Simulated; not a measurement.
# Ti6C4In2, PBEsol with spin-orbit coupling: a self-consistent calculation at fixed positions

Program: an electronic-structure code (development build), plane waves with its own PAW datasets. The cell is a known structure type with other elements put in, then strained and with its atoms displaced. It was generated, and needn't be a real material.

## Input

Lengths are in Å, energies in eV and positions fractional. Keys for the starting density, mixing and convergence are left out.

```yaml
crystal:
  lattice:
    - [1.601437, 2.820961, -0.026131]
    - [-1.702739, 2.879447, -0.007937]
    - [-0.11093, -0.119923, 20.181656]
  atoms:
    - { symbol: Ti, position: [0.993325, 0.973034, 0.004489] }
    - { symbol: Ti, position: [0.966458, 0.029484, 0.495895] }
    - { symbol: C, position: [0.285441, 0.353073, 0.574844] }
    - { symbol: C, position: [0.685134, 0.635776, 0.0721] }
    - { symbol: C, position: [0.302651, 0.331384, 0.933868] }
    - { symbol: C, position: [0.752576, 0.606244, 0.435962] }
    - { symbol: Ti, position: [0.356911, 0.328578, 0.12464] }
    - { symbol: Ti, position: [0.667012, 0.684591, 0.623759] }
    - { symbol: Ti, position: [0.332535, 0.319938, 0.371992] }
    - { symbol: Ti, position: [0.665053, 0.635966, 0.866363] }
    - { symbol: In, position: [0.026418, 0.007373, 0.250965] }
    - { symbol: In, position: [0.977203, 0.055372, 0.750652] }
kpoints:
  mp_grid: { grid: [6, 6, 1], shift: [0.5, 0.0, 0.0] }
magnetization:
  noncollinear: true
  spin_orbit: true
scf:
  occupations: { method: fermi_dirac, width: 0.0609 }
hamiltonian:
  pseudopotentials: { kind: paw_fr }
  xc: pbesol
basis:
  ecutwfc: 420
```

## Result

- Free energy: -26890.5214 eV per cell, -2240.8768 eV per atom (its zero depends on the PAW datasets)
- Energy extrapolated to zero smearing: -26890.4905 eV per cell
- Valence electrons: 114
- k-points at the start of the run: 18
- Spin: spinor wavefunctions, with every site's spin moment under 0.01 μB

Electrons near each atom are the smooth valence density's integral over a sphere (radii in Å: Ti 1.40, C 1.06, In 1.40). The spheres may overlap, only waves up to 11 Å⁻¹ are summed, and the values aren't ionic charges.

| Atom | Electrons |
|---|---|
| Ti 1 | 10.85 |
| Ti 2 | 10.94 |
| C 3 | 3.70 |
| C 4 | 3.73 |
| C 5 | 3.55 |
| C 6 | 3.72 |
| Ti 7 | 10.96 |
| Ti 8 | 11.01 |
| Ti 9 | 10.82 |
| Ti 10 | 10.73 |
| In 11 | 11.48 |
| In 12 | 11.51 |

Long-wave Fourier components of the smooth valence density, as its integral over the cell times exp(-iG·r), in electrons:

| h k l | d, Å | Re | Im |
|---|---|---|---|
| 0 0 1 | 20.180 | -0.37 | -0.29 |
| 0 0 2 | 10.090 | 6.61 | -0.39 |
| 0 0 3 | 6.726 | -0.72 | -2.40 |
| 0 0 4 | 5.045 | -0.82 | -3.51 |
| 0 0 5 | 4.036 | 1.37 | -3.36 |
| 0 0 6 | 3.363 | -7.29 | 2.36 |
| 0 1 0 | 2.902 | 8.51 | -4.46 |
| 0 0 7 | 2.883 | 1.08 | -1.84 |
| 0 1 1 | 2.874 | -13.0 | 0.09 |
| 0 1 -1 | 2.871 | 11.3 | 2.93 |
| 1 1 0 | 2.849 | 9.51 | -1.89 |
| 1 1 -1 | 2.825 | -11.7 | 1.57 |
| 1 1 1 | 2.816 | 16.7 | 0.85 |
| 1 0 0 | 2.814 | 11.2 | 2.12 |

This state isn't known to be the ground state.
